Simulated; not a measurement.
# N4Mo3, HSE06: a self-consistent calculation at fixed positions

Program: an electronic-structure code (development build), plane waves with its own PAW datasets. The cell is a known structure type with other elements put in, at an estimated volume. It was generated, and needn't be a real material.

## Input

Lengths are in Å, energies in eV and positions fractional. Keys for the starting density, mixing and convergence are left out.

```yaml
crystal:
  lattice:
    - [4.09735, 0.0, 0.0]
    - [0.0, 4.09735, 0.0]
    - [0.0, 0.0, 4.09735]
  atoms:
    - { symbol: "N", position: [0.5, 0.5, 0.5] }
    - { symbol: "N", position: [0.5, 0.0, 0.0] }
    - { symbol: "N", position: [0.0, 0.5, 0.0] }
    - { symbol: "N", position: [0.0, 0.0, 0.5] }
    - { symbol: Mo, position: [0.5, 0.5, 0.0] }
    - { symbol: Mo, position: [0.0, 0.5, 0.5] }
    - { symbol: Mo, position: [0.5, 0.0, 0.5] }
kpoints:
  mp_grid: { grid: [3, 3, 3], shift: [0, 0, 0] }
magnetization:
  spin_polarized: false
scf:
  occupations: { method: fermi_dirac }
hamiltonian:
  pseudopotentials: { kind: paw }
  xc: hse06
basis:
  ecutwfc: 420
```

## Result

The hybrid ran on the mesh above. Its free energy and density were then corrected to a 5×5×5 mesh, by adding the change that a PBE run showed between the two meshes.

- Free energy: -16409.3502 eV per cell, -2344.1929 eV per atom (its zero depends on the PAW datasets)
- Valence electrons: 62
- k-points at the start of the run: 4
- Spin: not polarised

Electrons near each atom are the smooth valence density's integral over a sphere (radii in Å: N 1.02, Mo 1.40). The spheres may overlap, only waves up to 11 Å⁻¹ are summed, and the values aren't ionic charges.

| Atom | Electrons |
|---|---|
| N 1 | 5.42 |
| N 2 | 5.10 |
| N 3 | 5.10 |
| N 4 | 5.10 |
| Mo 5 | 13.51 |
| Mo 6 | 13.51 |
| Mo 7 | 13.51 |

Long-wave Fourier components of the smooth valence density, as its integral over the cell times exp(-iG·r), in electrons:

| h k l | d, Å | Re | Im |
|---|---|---|---|
| 0 0 1 | 4.097 | -9.68 | 0.00 |
| 0 1 0 | 4.097 | -9.68 | 0.00 |
| 1 0 0 | 4.097 | -9.68 | 0.00 |
| 0 1 1 | 2.897 | -7.32 | 0.00 |
| 0 1 -1 | 2.897 | -7.32 | 0.00 |
| 1 0 1 | 2.897 | -7.32 | 0.00 |
| 1 0 -1 | 2.897 | -7.32 | 0.00 |
| 1 1 0 | 2.897 | -7.32 | 0.00 |
| 1 -1 0 | 2.897 | -7.32 | 0.00 |
| 1 1 1 | 2.366 | 6.38 | 0.00 |
| 1 1 -1 | 2.366 | 6.38 | 0.00 |
| 1 -1 1 | 2.366 | 6.38 | 0.00 |
| 1 -1 -1 | 2.366 | 6.38 | 0.00 |
| 0 0 2 | 2.049 | 22.2 | 0.00 |

This state isn't known to be the ground state.
